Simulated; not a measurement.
# SrAl2Ge2, r2SCAN: a self-consistent calculation at fixed positions

Program: an electronic-structure code (development build), plane waves with its own PAW datasets. The cell is a known structure type with other elements put in, at an estimated volume. It was generated, and needn't be a real material.

## Input

Lengths are in Å, energies in eV and positions fractional. Keys for the starting density, mixing and convergence are left out.

```yaml
crystal:
  lattice:
    - [4.21575, 0.0, 0.0]
    - [-2.107875, 3.650951, 0.0]
    - [0.0, 0.0, 7.245186]
  atoms:
    - { symbol: Sr, position: [0.0, 0.0, 0.0] }
    - { symbol: Al, position: [0.3333, 0.6667, 0.6293] }
    - { symbol: Al, position: [0.6667, 0.3333, 0.3707] }
    - { symbol: Ge, position: [0.3333, 0.6667, 0.26217] }
    - { symbol: Ge, position: [0.6667, 0.3333, 0.73783] }
kpoints:
  mp_grid: { grid: [5, 5, 3], shift: [0.0, 0.0, 0.5] }
magnetization:
  spin_polarized: false
scf:
  occupations: { method: fermi_dirac }
  lower_state_search: "off"
hamiltonian:
  pseudopotentials: { kind: paw }
  xc: r2scan
basis:
  ecutwfc: 500
```

## Result

- Free energy: -13244.0659 eV per cell, -2648.8132 eV per atom (its zero depends on the PAW datasets)
- Energy extrapolated to zero smearing: -13244.0553 eV per cell
- Valence electrons: 44
- k-points at the start of the run: 24
- Spin: not polarised

Electrons near each atom are the smooth valence density's integral over a sphere (radii in Å: Sr 1.40, Al 1.40, Ge 1.40). The spheres may overlap, only waves up to 11 Å⁻¹ are summed, and the values aren't ionic charges.

| Atom | Electrons |
|---|---|
| Sr 1 | 8.14 |
| Al 2 | 2.07 |
| Al 3 | 2.07 |
| Ge 4 | 13.26 |
| Ge 5 | 13.26 |

Long-wave Fourier components of the smooth valence density, as its integral over the cell times exp(-iG·r), in electrons:

| h k l | d, Å | Re | Im |
|---|---|---|---|
| 0 0 1 | 7.245 | 3.36 | 0.00 |
| 0 1 0 | 3.651 | -6.10 | 0.00 |
| 1 0 0 | 3.651 | -6.10 | 0.00 |
| 1 -1 0 | 3.651 | -6.12 | 0.00 |
| 0 0 2 | 3.623 | -15.8 | 0.00 |
| 0 1 1 | 3.260 | 23.2 | 0.00 |
| 0 1 -1 | 3.260 | -10.6 | 0.00 |
| 1 0 1 | 3.260 | -10.6 | 0.00 |
| 1 0 -1 | 3.260 | 23.2 | 0.00 |
| 1 -1 1 | 3.260 | 23.1 | 0.00 |
| 1 -1 -1 | 3.260 | -10.5 | 0.00 |
| 0 1 2 | 2.571 | 10.5 | 0.00 |
| 0 1 -2 | 2.571 | 14.5 | 0.00 |
| 1 0 2 | 2.571 | 14.5 | 0.00 |

This state isn't known to be the ground state.
